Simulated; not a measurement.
# Ba, a composed functional: a self-consistent calculation at fixed positions

Program: an electronic-structure code (development build), plane waves with its own PAW datasets. The cell is a known structure type with other elements put in, at an estimated volume. It was generated, and needn't be a real material.

## Input

Lengths are in Å, energies in eV and positions fractional. Keys for the starting density, mixing and convergence are left out.

```yaml
crystal:
  lattice:
    - [0.0, 2.780363, 2.780363]
    - [2.780363, 0.0, 2.780363]
    - [2.780363, 2.780363, 0.0]
  atoms:
    - { symbol: Ba, position: [0.0, 0.0, 0.0] }
kpoints:
  mp_grid: { grid: [3, 3, 3], shift: [0, 0, 0] }
magnetization:
  spin_polarized: false
scf:
  occupations: { method: fermi_dirac }
hamiltonian:
  pseudopotentials: { kind: paw }
  xc: { exchange: pbe, correlation: pbe, exx: { coeff: 0.052 } }
basis:
  ecutwfc: 420
```

## Result

The hybrid ran on the mesh above. Its free energy and density were then corrected to a 6×6×6 mesh, by adding the change that a PBE run showed between the two meshes.

- Free energy: -5949.9868 eV per cell, -5949.9868 eV per atom (its zero depends on the PAW datasets)
- Valence electrons: 10
- k-points at the start of the run: 4
- Spin: not polarised

Electrons near each atom are the smooth valence density's integral over a sphere (radii in Å: Ba 1.40). The spheres may overlap, only waves up to 11 Å⁻¹ are summed, and the values aren't ionic charges.

| Atom | Electrons |
|---|---|
| Ba 1 | 7.43 |

Long-wave Fourier components of the smooth valence density, as its integral over the cell times exp(-iG·r), in electrons:

| h k l | d, Å | Re | Im |
|---|---|---|---|
| 0 1 0 | 3.211 | 3.76 | 0.00 |
| 1 0 0 | 3.211 | 3.76 | 0.00 |
| 0 0 1 | 3.211 | 3.76 | 0.00 |
| 1 1 1 | 3.211 | 3.76 | 0.00 |
| 0 1 1 | 2.780 | 2.95 | 0.00 |
| 1 0 1 | 2.780 | 2.95 | 0.00 |
| 1 1 0 | 2.780 | 2.95 | 0.00 |
| 1 -1 0 | 1.966 | 0.87 | 0.00 |
| 0 1 -1 | 1.966 | 0.87 | 0.00 |
| 1 0 -1 | 1.966 | 0.87 | 0.00 |
| 1 1 2 | 1.966 | 0.87 | 0.00 |
| 1 2 1 | 1.966 | 0.87 | 0.00 |
| 2 1 1 | 1.966 | 0.87 | 0.00 |
| 1 -1 1 | 1.677 | 0.14 | 0.00 |

This state isn't known to be the ground state.
